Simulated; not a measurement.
# Cs4V2O7, a composed functional: a self-consistent calculation at fixed positions

Program: an electronic-structure code (development build), plane waves with its own PAW datasets. The cell is a known structure type with other elements put in, at an estimated volume. It was generated, and needn't be a real material.

## Input

Lengths are in Å, energies in eV and positions fractional. Keys for the starting density, mixing and convergence are left out.

```yaml
crystal:
  lattice:
    - [3.259698, 5.645961, 0.0]
    - [-3.259698, 5.645961, 0.0]
    - [0.0, 0.0, 8.488125]
  atoms:
    - { symbol: Cs, position: [0.33333, 0.33334, 0.5837] }
    - { symbol: Cs, position: [0.66667, 0.66666, 0.4163] }
    - { symbol: Cs, position: [0.33333, 0.33334, 0.0826] }
    - { symbol: Cs, position: [0.66667, 0.66666, 0.9174] }
    - { symbol: V, position: [0.0, 0.0, 0.2677] }
    - { symbol: V, position: [0.0, 0.0, 0.7323] }
    - { symbol: O, position: [0.0, 0.0, 0.5] }
    - { symbol: O, position: [0.1568, 0.6864, 0.7991] }
    - { symbol: O, position: [0.1568, 0.1568, 0.7991] }
    - { symbol: O, position: [0.6864, 0.1568, 0.7991] }
    - { symbol: O, position: [0.8432, 0.3136, 0.2009] }
    - { symbol: O, position: [0.3136, 0.8432, 0.2009] }
    - { symbol: O, position: [0.8432, 0.8432, 0.2009] }
kpoints:
  mp_grid: { grid: [3, 3, 2], shift: [0.0, 0.0, 0.5] }
magnetization:
  spin_polarized: false
scf:
  occupations: { method: fermi_dirac }
  lower_state_search: "off"
hamiltonian:
  pseudopotentials: { kind: paw }
  xc: { exchange: { b88: 0.8, slater: 0.2 }, correlation: lyp }
basis:
  ecutwfc: 420
```

## Result

- Free energy: -32326.5110 eV per cell, -2486.6547 eV per atom (its zero depends on the PAW datasets)
- Energy extrapolated to zero smearing: -32326.5109 eV per cell
- Valence electrons: 104
- k-points at the start of the run: 4
- Spin: not polarised

Electrons near each atom are the smooth valence density's integral over a sphere (radii in Å: Cs 1.40, V 1.40, O 0.95). The spheres may overlap, only waves up to 11 Å⁻¹ are summed, and the values aren't ionic charges.

| Atom | Electrons |
|---|---|
| Cs 1 | 6.71 |
| Cs 2 | 6.71 |
| Cs 3 | 6.67 |
| Cs 4 | 6.67 |
| V 5 | 12.96 |
| V 6 | 12.96 |
| O 7 | 5.58 |
| O 8 | 5.54 |
| O 9 | 5.54 |
| O 10 | 5.54 |
| O 11 | 5.54 |
| O 12 | 5.54 |
| O 13 | 5.54 |

Long-wave Fourier components of the smooth valence density, as its integral over the cell times exp(-iG·r), in electrons:

| h k l | d, Å | Re | Im |
|---|---|---|---|
| 0 0 1 | 8.488 | 2.43 | 0.00 |
| 1 1 0 | 5.646 | 23.1 | 0.00 |
| 0 1 0 | 5.646 | 23.1 | 0.00 |
| 1 0 0 | 5.646 | 23.1 | 0.00 |
| 1 1 1 | 4.701 | -13.2 | 0.00 |
| 1 1 -1 | 4.701 | 2.49 | 0.00 |
| 0 1 1 | 4.701 | 2.49 | 0.00 |
| 0 1 -1 | 4.701 | -13.2 | 0.00 |
| 1 0 1 | 4.701 | 2.49 | 0.00 |
| 1 0 -1 | 4.701 | -13.2 | 0.00 |
| 0 0 2 | 4.244 | -29.9 | 0.00 |
| 0 1 2 | 3.393 | -28.9 | 0.00 |
| 0 1 -2 | 3.393 | -14.7 | 0.00 |
| 1 0 2 | 3.393 | -28.9 | 0.00 |

This state isn't known to be the ground state.
